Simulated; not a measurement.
# Ba2RuBrO2, PBE: a self-consistent calculation at fixed positions

Program: an electronic-structure code (development build), plane waves with its own PAW datasets. The cell is a known structure type with other elements put in, at an estimated volume. It was generated, and needn't be a real material.

## Input

Lengths are in Å, energies in eV and positions fractional. Keys for the starting density, mixing and convergence are left out.

```yaml
crystal:
  lattice:
    - [4.259752, 0.0, 0.0]
    - [-2.129876, 3.689058, 0.0]
    - [-2.129876, 1.229686, 9.756991]
  atoms:
    - { symbol: Ba, position: [0.7475, 0.2525, 0.2425] }
    - { symbol: Ba, position: [0.2525, 0.7475, 0.7575] }
    - { symbol: Ru, position: [0.5, 0.5, 0.5] }
    - { symbol: Br, position: [0.0, 0.0, 0.0] }
    - { symbol: O, position: [0.439, 0.561, 0.317] }
    - { symbol: O, position: [0.561, 0.439, 0.683] }
kpoints:
  mp_grid: { grid: [5, 5, 2], shift: [0.0, 0.0, 0.5] }
magnetization:
  spin_polarized: false
scf:
  occupations: { method: methfessel_paxton, width: 0.0364 }
  lower_state_search: "off"
hamiltonian:
  pseudopotentials: { kind: paw }
  xc: pbe
basis:
  ecutwfc: 420
```

## Result

- Free energy: -21700.1758 eV per cell, -3616.6960 eV per atom (its zero depends on the PAW datasets)
- Energy extrapolated to zero smearing: -21700.1757 eV per cell
- Valence electrons: 55
- k-points at the start of the run: 15
- Spin: not polarised

Electrons near each atom are the smooth valence density's integral over a sphere (radii in Å: Ba 1.40, Ru 1.40, Br 1.40, O 0.95). The spheres may overlap, only waves up to 11 Å⁻¹ are summed, and the values aren't ionic charges.

| Atom | Electrons |
|---|---|
| Ba 1 | 7.42 |
| Ba 2 | 7.42 |
| Ru 3 | 15.76 |
| Br 4 | 6.13 |
| O 5 | 5.75 |
| O 6 | 5.75 |

Long-wave Fourier components of the smooth valence density, as its integral over the cell times exp(-iG·r), in electrons:

| h k l | d, Å | Re | Im |
|---|---|---|---|
| 0 0 1 | 9.757 | -12.8 | 0.00 |
| 0 0 2 | 4.878 | -1.51 | 0.00 |
| 0 1 0 | 3.660 | -16.6 | 0.00 |
| 1 0 0 | 3.660 | -16.6 | 0.00 |
| 1 -1 -1 | 3.660 | -16.6 | 0.00 |
| 0 1 1 | 3.577 | 12.7 | 0.00 |
| 1 0 -1 | 3.577 | 12.7 | 0.00 |
| 1 -1 0 | 3.577 | 12.7 | 0.00 |
| 0 1 -1 | 3.294 | 22.1 | 0.00 |
| 1 0 1 | 3.294 | 22.1 | 0.00 |
| 1 -1 -2 | 3.294 | 22.1 | 0.00 |
| 0 0 3 | 3.252 | 0.49 | 0.00 |
| 0 1 2 | 3.121 | -4.12 | 0.00 |
| 1 0 -2 | 3.121 | -4.12 | 0.00 |

This state isn't known to be the ground state.
